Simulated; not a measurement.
# Pt4Si2, PBEsol: a self-consistent calculation at fixed positions

Program: an electronic-structure code (development build), plane waves with its own PAW datasets. The cell is strained, with displaced atoms. It was generated, and needn't be a real material.

## Input

Lengths are in Å, energies in eV and positions fractional. Keys for the starting density, mixing and convergence are left out.

```yaml
crystal:
  lattice:
    - [-2.010104, 2.016355, 3.030383]
    - [4.017029, 0.015187, -0.012159]
    - [2.040477, 6.03161, -2.998717]
  atoms:
    - { symbol: Pt, position: [0.130073, 0.230611, 0.591154] }
    - { symbol: Pt, position: [0.604844, 0.272313, 0.085713] }
    - { symbol: Pt, position: [0.325408, 0.706065, 0.87546] }
    - { symbol: Pt, position: [0.849584, 0.704194, 0.447333] }
    - { symbol: Si, position: [0.965366, 0.022695, 0.960846] }
    - { symbol: Si, position: [0.460343, 0.983334, 0.476907] }
kpoints:
  mp_grid: { grid: [5, 5, 3], shift: [0.0, 0.0, 0.0] }
magnetization:
  spin_polarized: false
scf:
  occupations: { method: fermi_dirac, width: 0.0181 }
  lower_state_search: "off"
hamiltonian:
  pseudopotentials: { kind: paw }
  xc: pbesol
basis:
  ecutwfc: 420
```

## Result

- Free energy: -50780.1386 eV per cell, -8463.3564 eV per atom (its zero depends on the PAW datasets)
- Energy extrapolated to zero smearing: -50780.1374 eV per cell
- Valence electrons: 80
- k-points at the start of the run: 38
- Spin: not polarised

Electrons near each atom are the smooth valence density's integral over a sphere (radii in Å: Pt 1.40, Si 1.40). The spheres may overlap, only waves up to 11 Å⁻¹ are summed, and the values aren't ionic charges.

| Atom | Electrons |
|---|---|
| Pt 1 | 17.44 |
| Pt 2 | 17.07 |
| Pt 3 | 17.22 |
| Pt 4 | 17.43 |
| Si 5 | 3.93 |
| Si 6 | 4.21 |

Long-wave Fourier components of the smooth valence density, as the integral over the cell of the density times exp(-iG·r), in electrons:

| h k l | d, Å | Re | Im |
|---|---|---|---|
| 0 0 1 | 6.670 | -3.58 | 6.87 |
| 1 0 0 | 3.609 | 0.31 | -2.53 |
| 0 1 1 | 3.452 | -5.87 | -2.74 |
| 1 -1 0 | 3.443 | 2.25 | -4.45 |
| 1 0 1 | 3.360 | -3.93 | 1.18 |
| 1 -1 -1 | 3.353 | -5.65 | 0.35 |
| 0 0 2 | 3.335 | 22.4 | -1.06 |
| 0 1 0 | 3.334 | -4.22 | -0.77 |
| 1 0 -1 | 3.016 | -38.5 | -5.58 |
| 0 1 2 | 2.854 | -35.1 | -5.02 |
| 1 -1 1 | 2.832 | -36.3 | 0.51 |
| 1 -1 -2 | 2.687 | 9.66 | -1.34 |
| 0 1 -1 | 2.663 | 1.65 | -2.93 |
| 1 0 2 | 2.623 | 5.90 | 5.77 |

This state isn't known to be the ground state.
